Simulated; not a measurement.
# Ba2CaWO6, r2SCAN: a self-consistent calculation at fixed positions

Program: an electronic-structure code (development build), plane waves with its own PAW datasets. The cell matches entry 1563079 of the Crystallography Open Database, at 0.985 times its volume per atom. It carries a charge of +1 e.

## Input

Lengths are in Å, energies in eV and positions fractional. Keys for the starting density, mixing and convergence are left out.

```yaml
crystal:
  lattice:
    - [0.0, 5.908091, 0.0]
    - [5.908091, 0.0, 0.0]
    - [2.954045, 2.954045, -4.180014]
  atoms:
    - { symbol: Ba, position: [0.75, 0.25, 0.5] }
    - { symbol: Ba, position: [0.25, 0.75, 0.5] }
    - { symbol: Ca, position: [0.0, 0.0, 0.0] }
    - { symbol: W, position: [0.5, 0.5, 0.0] }
    - { symbol: O, position: [0.2733, 0.2733, 0.4534] }
    - { symbol: O, position: [0.7267, 0.7267, 0.5466] }
    - { symbol: O, position: [0.2793, 0.26188, 0.0] }
    - { symbol: O, position: [0.26188, 0.7207, 0.0] }
    - { symbol: O, position: [0.7207, 0.73812, 0.0] }
    - { symbol: O, position: [0.73812, 0.2793, 0.0] }
kpoints:
  mp_grid: { grid: [4, 4, 4], shift: [0.0, 0.0, 0.0] }
magnetization:
  spin_polarized: false
scf:
  occupations: { method: fermi_dirac }
  lower_state_search: "off"
hamiltonian:
  pseudopotentials: { kind: paw }
  xc: r2scan
total_charge: 1
basis:
  ecutwfc: 500
```

## Result

- Free energy: -27583.4270 eV per cell, -2758.3427 eV per atom (its zero depends on the PAW datasets)
- Energy extrapolated to zero smearing: -27583.3233 eV per cell
- Valence electrons: 79
- k-points at the start of the run: 14
- Spin: not polarised

Electrons near each atom are the smooth valence density's integral over a sphere (radii in Å: Ba 1.40, Ca 1.40, W 1.40, O 0.95). The spheres may overlap, only waves up to 11 Å⁻¹ are summed, and the values aren't ionic charges.

| Atom | Electrons |
|---|---|
| Ba 1 | 7.31 |
| Ba 2 | 7.31 |
| Ca 3 | 8.75 |
| W 4 | 13.54 |
| O 5 | 5.73 |
| O 6 | 5.73 |
| O 7 | 5.71 |
| O 8 | 5.71 |
| O 9 | 5.71 |
| O 10 | 5.71 |

Long-wave Fourier components of the smooth valence density, as the integral over the cell of the density times exp(-iG·r), in electrons:

| h k l | d, Å | Re | Im |
|---|---|---|---|
| 0 1 0 | 4.825 | -7.05 | 0.00 |
| 0 1 1 | 4.825 | -7.05 | 0.00 |
| 1 0 0 | 4.825 | -7.05 | 0.00 |
| 1 0 1 | 4.825 | -7.05 | 0.00 |
| 0 0 1 | 4.180 | 16.6 | 0.00 |
| 1 1 1 | 4.178 | 16.4 | 0.00 |
| 1 -1 0 | 4.178 | 16.4 | 0.00 |
| 1 1 0 | 2.955 | 10.9 | 0.00 |
| 1 1 2 | 2.955 | 10.9 | 0.00 |
| 1 -1 1 | 2.955 | 10.9 | 0.00 |
| 1 -1 -1 | 2.955 | 10.9 | 0.00 |
| 0 2 1 | 2.954 | 10.9 | 0.00 |
| 2 0 1 | 2.954 | 10.9 | 0.00 |
| 0 1 -1 | 2.520 | 0.46 | 0.00 |

This state isn't known to be the ground state.
